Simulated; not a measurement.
# Sr2RbTaO6, PBE: a self-consistent calculation at fixed positions

Program: an electronic-structure code (development build), plane waves with its own PAW datasets. The cell is a slab in vacuum. It was generated, and needn't be a real material.

## Input

Lengths are in Å, energies in eV and positions fractional. Keys for the starting density, mixing and convergence are left out.

```yaml
crystal:
  lattice:
    - [5.900033, 0.0, 0.0]
    - [2.942735, -5.120576, 0.0]
    - [0.0, 0.0, 16.014324]
  atoms:
    - { symbol: Sr, position: [0.972258, 0.968426, 0.180497] }
    - { symbol: Sr, position: [0.348723, 0.234758, 0.023561] }
    - { symbol: Rb, position: [0.287398, 0.293409, 0.290526] }
    - { symbol: Ta, position: [0.64594, 0.608333, 0.120872] }
    - { symbol: O, position: [0.497893, 0.992595, 0.184813] }
    - { symbol: O, position: [0.841255, 0.273655, 0.049705] }
    - { symbol: O, position: [0.290015, 0.780075, 0.040767] }
    - { symbol: O, position: [0.492021, 0.466655, 0.188809] }
    - { symbol: O, position: [0.98221, 0.486697, 0.178728] }
    - { symbol: O, position: [0.750727, 0.80024, 0.040976] }
kpoints:
  mp_grid: { grid: [4, 4, 1], shift: [0.0, 0.5, 0.0] }
magnetization:
  spin_polarized: false
scf:
  occupations: { method: fermi_dirac }
  lower_state_search: "off"
hamiltonian:
  pseudopotentials: { kind: paw }
  xc: pbe
basis:
  ecutwfc: 420
```

## Result

- Free energy: -23696.2457 eV per cell, -2369.6246 eV per atom (its zero depends on the PAW datasets)
- Energy extrapolated to zero smearing: -23696.0712 eV per cell
- Valence electrons: 78
- k-points at the start of the run: 8
- Spin: not polarised

Electrons near each atom are the smooth valence density's integral over a sphere (radii in Å: Sr 1.40, Rb 1.40, Ta 1.40, O 0.95). The spheres may overlap, only waves up to 11 Å⁻¹ are summed, and the values aren't ionic charges.

| Atom | Electrons |
|---|---|
| Sr 1 | 7.96 |
| Sr 2 | 7.91 |
| Rb 3 | 7.62 |
| Ta 4 | 11.73 |
| O 5 | 5.55 |
| O 6 | 5.53 |
| O 7 | 5.44 |
| O 8 | 5.70 |
| O 9 | 5.64 |
| O 10 | 5.54 |

Long-wave Fourier components of the smooth valence density, as its integral over the cell times exp(-iG·r), in electrons:

| h k l | d, Å | Re | Im |
|---|---|---|---|
| 0 0 1 | 16.014 | 45.2 | -48.5 |
| 0 0 2 | 8.007 | -0.50 | -39.2 |
| 0 0 3 | 5.338 | -6.83 | -10.7 |
| 0 1 0 | 5.121 | -5.21 | -1.93 |
| 1 0 0 | 5.115 | -8.55 | 1.96 |
| 1 1 0 | 5.109 | -7.28 | -4.68 |
| 0 1 1 | 4.877 | -3.59 | 9.44 |
| 0 1 -1 | 4.877 | 0.44 | -0.71 |
| 1 0 1 | 4.873 | -4.08 | 11.4 |
| 1 0 -1 | 4.873 | -6.11 | 2.14 |
| 1 1 1 | 4.867 | -2.49 | -2.67 |
| 1 1 -1 | 4.867 | 1.25 | -12.0 |
| 0 1 2 | 4.314 | 11.2 | 8.06 |
| 0 1 -2 | 4.314 | -5.45 | 0.05 |

This state isn't known to be the ground state.
